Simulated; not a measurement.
# La2I2O8, r2SCAN: a self-consistent calculation at fixed positions

Program: an electronic-structure code (development build), plane waves with its own PAW datasets. The cell is a slab in vacuum. It was generated, and needn't be a real material.

## Input

Lengths are in Å, energies in eV and positions fractional. Keys for the starting density, mixing and convergence are left out.

```yaml
crystal:
  lattice:
    - [8.513126, 0.0, 0.0]
    - [3.510965, 7.365331, 0.0]
    - [0.0, 0.0, 22.21258936]
  atoms:
    - { symbol: La, position: [0.816192, 0.925422, 0.45455795] }
    - { symbol: La, position: [0.47665, 0.538521, 0.53999537] }
    - { symbol: I, position: [0.159939, 0.215143, 0.61733412] }
    - { symbol: I, position: [0.199487, 0.241531, 0.39006252] }
    - { symbol: O, position: [0.702264, 0.987619, 0.56133051] }
    - { symbol: O, position: [0.192138, 0.896479, 0.58057129] }
    - { symbol: O, position: [0.506012, 0.9901, 0.46886959] }
    - { symbol: O, position: [0.307024, 0.465706, 0.61500102] }
    - { symbol: O, position: [0.648232, 0.411924, 0.42345633] }
    - { symbol: O, position: [0.126992, 0.565674, 0.4272519] }
    - { symbol: O, position: [0.855732, 0.428193, 0.5445013] }
    - { symbol: O, position: [0.027995, 0.971541, 0.38266588] }
kpoints:
  mp_grid: { grid: [3, 3, 1], shift: [0.5, 0.5, 0.0] }
magnetization:
  spin_polarized: false
scf:
  occupations: { method: fermi_dirac }
  lower_state_search: "off"
hamiltonian:
  pseudopotentials: { kind: paw }
  xc: r2scan
efield:
  axis: 3
  dipole_correction: true
basis:
  ecutwfc: 500
```

## Result

- Free energy: -32104.8074 eV per cell, -2675.4006 eV per atom (its zero depends on the PAW datasets)
- Energy extrapolated to zero smearing: -32104.3959 eV per cell
- Valence electrons: 104
- k-points at the start of the run: 5
- Spin: not polarised

Electrons near each atom are the smooth valence density's integral over a sphere (radii in Å: La 1.40, I 1.40, O 0.95). The spheres may overlap, only waves up to 11 Å⁻¹ are summed, and the values aren't ionic charges.

| Atom | Electrons |
|---|---|
| La 1 | 7.98 |
| La 2 | 7.90 |
| I 3 | 14.64 |
| I 4 | 14.69 |
| O 5 | 5.27 |
| O 6 | 5.24 |
| O 7 | 5.29 |
| O 8 | 5.34 |
| O 9 | 5.23 |
| O 10 | 5.25 |
| O 11 | 5.22 |
| O 12 | 5.28 |

Long-wave Fourier components of the smooth valence density, as its integral over the cell times exp(-iG·r), in electrons:

| h k l | d, Å | Re | Im |
|---|---|---|---|
| 0 0 1 | 22.213 | -87.9 | 0.40 |
| 0 0 2 | 11.106 | 47.6 | -0.11 |
| 1 0 0 | 7.685 | 10.4 | -21.9 |
| 0 0 3 | 7.404 | -1.98 | -0.84 |
| 0 1 0 | 7.365 | 4.23 | -23.3 |
| 1 0 1 | 7.262 | -1.64 | 10.1 |
| 1 0 -1 | 7.262 | -10.6 | 17.2 |
| 1 1 0 | 7.043 | -10.9 | -2.77 |
| 0 1 1 | 6.991 | -2.47 | 12.8 |
| 0 1 -1 | 6.991 | -4.10 | 19.8 |
| 1 1 1 | 6.713 | 12.2 | 1.94 |
| 1 1 -1 | 6.713 | 3.17 | -0.45 |
| 1 0 2 | 6.319 | -10.6 | 11.5 |
| 1 0 -2 | 6.319 | 2.13 | 0.27 |

This state isn't known to be the ground state.
